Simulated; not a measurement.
# Rb2NaCrF6, r2SCAN +U: a self-consistent calculation at fixed positions

Program: an electronic-structure code (development build), plane waves with its own PAW datasets. The cell is strained, with displaced atoms. It was generated, and needn't be a real material.

## Input

Lengths are in Å, energies in eV and positions fractional. Keys for the starting density, mixing and convergence are left out.

```yaml
crystal:
  lattice:
    - [0.037932, 4.132562, 4.293919]
    - [4.308599, 0.053605, 4.278247]
    - [4.396023, 4.204314, -0.03382]
  atoms:
    - { symbol: Rb, position: [0.254176, 0.206599, 0.262777] }
    - { symbol: Rb, position: [0.736613, 0.786943, 0.684625] }
    - { symbol: Na, position: [0.509781, 0.471898, 0.552385] }
    - { symbol: Cr, position: [0.971544, 0.997437, 0.014763] }
    - { symbol: F, position: [0.731098, 0.224018, 0.267518] }
    - { symbol: F, position: [0.248888, 0.77149, 0.24512] }
    - { symbol: F, position: [0.255878, 0.710244, 0.753212] }
    - { symbol: F, position: [0.744457, 0.186643, 0.806747] }
    - { symbol: F, position: [0.210244, 0.234734, 0.765212] }
    - { symbol: F, position: [0.737239, 0.842716, 0.199224] }
kpoints:
  mp_grid: { grid: [4, 4, 4], shift: [0.0, 0.5, 0.0] }
magnetization:
  spin_polarized: true
scf:
  occupations: { method: fermi_dirac, width: 0.0257 }
hamiltonian:
  pseudopotentials: { kind: paw }
  xc: r2scan
  hubbard:
    projectors: all-electron-ortho-atomic
    sites: [{ species: Cr, l: d, u_eff: 6.19 }]
    double_counting: amf
basis:
  ecutwfc: 500
```

## Result

- Free energy: -16300.5967 eV per cell, -1630.0597 eV per atom (its zero depends on the PAW datasets)
- Energy extrapolated to zero smearing: -16300.5967 eV per cell
- Valence electrons: 83
- k-points at the start of the run: 32
- Spin: collinear
- Total spin moment of the cell: about 1.0 μB

Electrons near each atom are the smooth valence density's integral over a sphere (radii in Å: Rb 1.40, Na 1.40, Cr 1.40, F 0.96). The spheres may overlap, only waves up to 11 Å⁻¹ are summed, and the values aren't ionic charges. The spin moments are the program's own, from other spheres that don't overlap.

| Atom | Electrons | Spin moment, μB |
|---|---|---|
| Rb 1 | 7.49 | 0.00 |
| Rb 2 | 7.49 | 0.00 |
| Na 3 | 8.77 | 0.00 |
| Cr 4 | 14.15 | 0.66 |
| F 5 | 6.73 | 0.01 |
| F 6 | 6.72 | 0.02 |
| F 7 | 6.73 | 0.01 |
| F 8 | 6.81 | 0.02 |
| F 9 | 6.73 | 0.03 |
| F 10 | 6.86 | 0.07 |

Eigenvalues of the Hubbard occupation matrices (spin up; spin down):

- Cr 4 3d: 0.06 0.16 0.22 0.98 0.98; 0.09 0.09 0.19 0.27 0.99

Long-wave Fourier components of the smooth valence density, as the integral over the cell of the density times exp(-iG·r), in electrons:

| h k l | d, Å | Re | Im |
|---|---|---|---|
| 0 0 1 | 4.989 | 5.51 | 0.91 |
| 1 1 1 | 4.938 | 5.93 | 2.89 |
| 1 0 0 | 4.877 | 2.65 | 2.42 |
| 0 1 0 | 4.855 | 14.0 | -1.81 |
| 0 1 1 | 4.332 | 19.1 | -8.05 |
| 1 1 0 | 4.303 | 19.4 | 8.27 |
| 1 0 1 | 4.140 | 19.1 | 0.84 |
| 1 0 -1 | 3.070 | 12.7 | 3.42 |
| 1 1 2 | 3.038 | 11.5 | 1.84 |
| 1 2 1 | 3.035 | 14.7 | 1.75 |
| 0 1 -1 | 2.990 | 14.4 | 6.56 |
| 2 1 1 | 2.977 | 12.6 | 2.98 |
| 1 -1 0 | 2.950 | 11.6 | 7.22 |
| 0 1 2 | 2.631 | 7.60 | 1.92 |

This state isn't known to be the ground state.
